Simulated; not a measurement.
# Sn6Hf10, a composed functional: a self-consistent calculation at fixed positions

Program: an electronic-structure code (development build), plane waves with its own PAW datasets. The cell is strained, with displaced atoms. It was generated, and needn't be a real material.

## Input

Lengths are in Å, energies in eV and positions fractional. Keys for the starting density, mixing and convergence are left out.

```yaml
crystal:
  lattice:
    - [8.394114, -0.015026, -0.113874]
    - [-4.21007, 7.26407, -0.046417]
    - [-0.077996, -0.081742, 5.92926]
  atoms:
    - { symbol: Sn, position: [0.639064, 0.00559, 0.260562] }
    - { symbol: Sn, position: [0.595982, 0.59497, 0.711721] }
    - { symbol: Sn, position: [0.974893, 0.601243, 0.243229] }
    - { symbol: Sn, position: [0.373694, 0.999034, 0.806955] }
    - { symbol: Sn, position: [0.404868, 0.395818, 0.184264] }
    - { symbol: Sn, position: [0.017705, 0.37424, 0.744015] }
    - { symbol: Hf, position: [0.3254, 0.635219, 0.036133] }
    - { symbol: Hf, position: [0.667746, 0.356054, 0.491255] }
    - { symbol: Hf, position: [0.705792, 0.335524, 0.003303] }
    - { symbol: Hf, position: [0.345663, 0.69072, 0.494429] }
    - { symbol: Hf, position: [0.214082, 0.986501, 0.236847] }
    - { symbol: Hf, position: [0.244552, 0.237464, 0.770749] }
    - { symbol: Hf, position: [0.018979, 0.268917, 0.220466] }
    - { symbol: Hf, position: [0.743637, 0.977971, 0.770467] }
    - { symbol: Hf, position: [0.75279, 0.744193, 0.247812] }
    - { symbol: Hf, position: [0.010799, 0.768499, 0.755218] }
kpoints:
  mp_grid: { grid: [3, 3, 3], shift: [0.0, 0.5, 0.5] }
magnetization:
  spin_polarized: false
scf:
  occupations: { method: fermi_dirac }
  lower_state_search: "off"
hamiltonian:
  pseudopotentials: { kind: paw }
  xc:
    exchange: { pbe: { weight: 1.0, kappa: 0.675, mu: 0.215 } }
    correlation: pbe
basis:
  ecutwfc: 420
```

## Result

- Free energy: -193213.6827 eV per cell, -12075.8552 eV per atom (its zero depends on the PAW datasets)
- Energy extrapolated to zero smearing: -193213.4864 eV per cell
- Valence electrons: 344
- k-points at the start of the run: 14
- Spin: not polarised

Electrons near each atom are the smooth valence density's integral over a sphere (radii in Å: Sn 1.40, Hf 1.40). The spheres may overlap, only waves up to 11 Å⁻¹ are summed, and the values aren't ionic charges.

| Atom | Electrons |
|---|---|
| Sn 1 | 12.52 |
| Sn 2 | 12.59 |
| Sn 3 | 12.72 |
| Sn 4 | 12.58 |
| Sn 5 | 12.70 |
| Sn 6 | 12.57 |
| Hf 7 | 24.18 |
| Hf 8 | 24.05 |
| Hf 9 | 24.14 |
| Hf 10 | 24.01 |
| Hf 11 | 23.82 |
| Hf 12 | 24.00 |
| Hf 13 | 23.92 |
| Hf 14 | 23.81 |
| Hf 15 | 23.95 |
| Hf 16 | 23.84 |

Long-wave Fourier components of the smooth valence density, as its integral over the cell times exp(-iG·r), in electrons:

| h k l | d, Å | Re | Im |
|---|---|---|---|
| 1 -1 0 | 7.277 | -1.79 | 0.83 |
| 0 1 0 | 7.254 | -17.3 | 3.87 |
| 1 0 0 | 7.251 | -2.29 | 0.23 |
| 0 0 1 | 5.926 | 18.1 | -7.77 |
| 1 0 -1 | 4.675 | 5.73 | -5.97 |
| 0 1 -1 | 4.654 | -1.86 | -26.0 |
| 1 -1 -1 | 4.616 | -1.35 | 1.50 |
| 1 -1 1 | 4.575 | 3.11 | 10.5 |
| 0 1 1 | 4.527 | 6.28 | -3.25 |
| 1 0 1 | 4.507 | 11.7 | -9.98 |
| 1 -2 0 | 4.198 | 15.0 | -6.58 |
| 2 -1 0 | 4.196 | 13.5 | -14.4 |
| 1 1 0 | 4.183 | 17.4 | -10.7 |
| 2 -2 0 | 3.639 | -58.8 | -6.54 |

This state isn't known to be the ground state.
